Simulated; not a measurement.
# Ca2Ni6O8, BLYP: a self-consistent calculation at fixed positions

Program: an electronic-structure code (development build), plane waves with its own PAW datasets. The cell is a known structure type with other elements put in, at an estimated volume. It was generated, and needn't be a real material.

## Input

Lengths are in Å, energies in eV and positions fractional. Keys for the starting density, mixing and convergence are left out.

```yaml
crystal:
  lattice:
    - [5.581829, 0.0, 0.0]
    - [0.0, 5.581829, 0.0]
    - [0.0, 0.0, 5.581829]
  atoms:
    - { symbol: Ca, position: [0.0, 0.0, 0.0] }
    - { symbol: Ca, position: [0.5, 0.5, 0.5] }
    - { symbol: Ni, position: [0.25, 0.0, 0.5] }
    - { symbol: Ni, position: [0.5, 0.75, 0.0] }
    - { symbol: Ni, position: [0.75, 0.0, 0.5] }
    - { symbol: Ni, position: [0.5, 0.25, 0.0] }
    - { symbol: Ni, position: [0.0, 0.5, 0.75] }
    - { symbol: Ni, position: [0.0, 0.5, 0.25] }
    - { symbol: O, position: [0.25, 0.25, 0.25] }
    - { symbol: O, position: [0.25, 0.75, 0.75] }
    - { symbol: O, position: [0.75, 0.75, 0.25] }
    - { symbol: O, position: [0.75, 0.25, 0.75] }
    - { symbol: O, position: [0.75, 0.75, 0.75] }
    - { symbol: O, position: [0.75, 0.25, 0.25] }
    - { symbol: O, position: [0.25, 0.25, 0.75] }
    - { symbol: O, position: [0.25, 0.75, 0.25] }
kpoints:
  mp_grid: { grid: [3, 3, 3], shift: [0.0, 0.0, 0.0] }
magnetization:
  spin_polarized: false
scf:
  occupations: { method: fermi_dirac }
  lower_state_search: "off"
hamiltonian:
  pseudopotentials: { kind: paw }
  xc: blyp
basis:
  ecutwfc: 420
```

## Result

- Free energy: -43294.1970 eV per cell, -2705.8873 eV per atom (its zero depends on the PAW datasets)
- Energy extrapolated to zero smearing: -43294.1081 eV per cell
- Valence electrons: 176
- k-points at the start of the run: 4
- Spin: not polarised

Electrons near each atom are the smooth valence density's integral over a sphere (radii in Å: Ca 1.40, Ni 1.38, O 0.95). The spheres may overlap, only waves up to 11 Å⁻¹ are summed, and the values aren't ionic charges.

| Atom | Electrons |
|---|---|
| Ca 1 | 8.74 |
| Ca 2 | 8.74 |
| Ni 3 | 17.85 |
| Ni 4 | 17.85 |
| Ni 5 | 17.85 |
| Ni 6 | 17.85 |
| Ni 7 | 17.85 |
| Ni 8 | 17.85 |
| O 9 | 5.65 |
| O 10 | 5.65 |
| O 11 | 5.65 |
| O 12 | 5.65 |
| O 13 | 5.65 |
| O 14 | 5.65 |
| O 15 | 5.65 |
| O 16 | 5.65 |

Long-wave Fourier components of the smooth valence density, as its integral over the cell times exp(-iG·r), in electrons:

| h k l | d, Å | Re | Im |
|---|---|---|---|
| 0 1 1 | 3.947 | -16.2 | 0.00 |
| 0 1 -1 | 3.947 | -16.2 | 0.00 |
| 1 0 1 | 3.947 | -16.2 | 0.00 |
| 1 0 -1 | 3.947 | -16.2 | 0.00 |
| 1 1 0 | 3.947 | -16.2 | 0.00 |
| 1 -1 0 | 3.947 | -16.2 | 0.00 |
| 0 0 2 | 2.791 | 3.01 | 0.00 |
| 0 2 0 | 2.791 | 3.01 | 0.00 |
| 2 0 0 | 2.791 | 3.01 | 0.00 |
| 0 1 2 | 2.496 | 49.0 | 0.00 |
| 0 1 -2 | 2.496 | 49.0 | 0.00 |
| 0 2 1 | 2.496 | -49.0 | 0.00 |
| 0 2 -1 | 2.496 | -49.0 | 0.00 |
| 1 0 2 | 2.496 | -49.0 | 0.00 |

This state isn't known to be the ground state.
